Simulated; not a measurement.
# Cu4Sc4O8, PBE +U: a self-consistent calculation at fixed positions

Program: an electronic-structure code (development build), plane waves with its own PAW datasets. The cell matches entry 4000157 of the Crystallography Open Database, at 1.037 times its volume per atom.

## Input

Lengths are in Å, energies in eV and positions fractional. Keys for the starting density, mixing and convergence are left out.

```yaml
crystal:
  lattice:
    - [1.62781645, 2.81946332, 0.0]
    - [-1.62781645, 2.81946332, 11.54852337]
    - [3.2556329, 0.0, 11.54852337]
  atoms:
    - { symbol: Cu, position: [0.375, 0.2917, 0.9583] }
    - { symbol: Cu, position: [0.875, 0.7917, 0.4583] }
    - { symbol: Cu, position: [0.12495, 0.20835, 0.54165] }
    - { symbol: Cu, position: [0.62495, 0.70835, 0.04165] }
    - { symbol: Sc, position: [0.0, 0.0, 0.0] }
    - { symbol: Sc, position: [0.5, 0.5, 0.5] }
    - { symbol: Sc, position: [0.25, 0.75, 0.75] }
    - { symbol: Sc, position: [0.75, 0.25, 0.25] }
    - { symbol: O, position: [0.455295, 0.211405, 0.878005] }
    - { symbol: O, position: [0.955295, 0.711405, 0.378005] }
    - { symbol: O, position: [0.205245, 0.128055, 0.461355] }
    - { symbol: O, position: [0.705245, 0.628055, 0.961355] }
    - { symbol: O, position: [0.294705, 0.371995, 0.038595] }
    - { symbol: O, position: [0.794705, 0.871995, 0.538595] }
    - { symbol: O, position: [0.044755, 0.288645, 0.621945] }
    - { symbol: O, position: [0.544755, 0.788645, 0.121945] }
kpoints:
  mp_grid: { grid: [6, 4, 4], shift: [0.0, 0.5, 0.5] }
magnetization:
  spin_polarized: false
scf:
  occupations: { method: fermi_dirac }
hamiltonian:
  pseudopotentials: { kind: paw }
  xc: pbe
  hubbard:
    projectors: all-electron-ortho-atomic
    sites: [{ species: Cu, l: d, u_eff: 1.41 }]
basis:
  ecutwfc: 420
```

## Result

- Free energy: -39600.6979 eV per cell, -2475.0436 eV per atom (its zero depends on the PAW datasets)
- Energy extrapolated to zero smearing: -39600.6979 eV per cell
- Valence electrons: 168
- k-points at the start of the run: 48
- Spin: not polarised

Electrons near each atom are the smooth valence density's integral over a sphere (radii in Å: Cu 1.40, Sc 1.40, O 0.95). The spheres may overlap, only waves up to 11 Å⁻¹ are summed, and the values aren't ionic charges.

| Atom | Electrons |
|---|---|
| Cu 1 | 18.90 |
| Cu 2 | 18.90 |
| Cu 3 | 18.90 |
| Cu 4 | 18.90 |
| Sc 5 | 9.87 |
| Sc 6 | 9.87 |
| Sc 7 | 9.87 |
| Sc 8 | 9.87 |
| O 9 | 5.74 |
| O 10 | 5.74 |
| O 11 | 5.74 |
| O 12 | 5.74 |
| O 13 | 5.74 |
| O 14 | 5.74 |
| O 15 | 5.74 |
| O 16 | 5.74 |

Eigenvalues of the Hubbard occupation matrices (for one spin):

- Cu 1 3d: 0.86 0.99 0.99 1.00 1.00
- Cu 2 3d: 0.86 0.99 0.99 1.00 1.00
- Cu 3 3d: 0.86 0.99 0.99 1.00 1.00
- Cu 4 3d: 0.86 0.99 0.99 1.00 1.00

Long-wave Fourier components of the smooth valence density, as its integral over the cell times exp(-iG·r), in electrons:

| h k l | d, Å | Re | Im |
|---|---|---|---|
| 0 2 2 | 5.774 | -14.2 | 0.00 |
| 0 4 4 | 2.887 | 59.9 | 0.00 |
| 1 1 0 | 2.820 | -21.8 | 0.00 |
| 0 1 -1 | 2.820 | -21.8 | 0.01 |
| 1 0 1 | 2.820 | -21.8 | -0.01 |
| 1 0 -1 | 2.739 | -63.8 | 0.00 |
| 1 2 1 | 2.739 | 63.8 | 0.00 |
| 0 0 2 | 2.739 | 63.7 | 0.02 |
| 0 2 0 | 2.739 | -63.7 | 0.02 |
| 1 1 2 | 2.739 | -63.7 | -0.02 |
| 1 -1 0 | 2.739 | 63.8 | 0.02 |
| 1 3 2 | 2.534 | 41.3 | 0.00 |
| 1 -1 -2 | 2.534 | 41.4 | 0.01 |
| 0 3 1 | 2.534 | 41.4 | -0.01 |

This state isn't known to be the ground state.
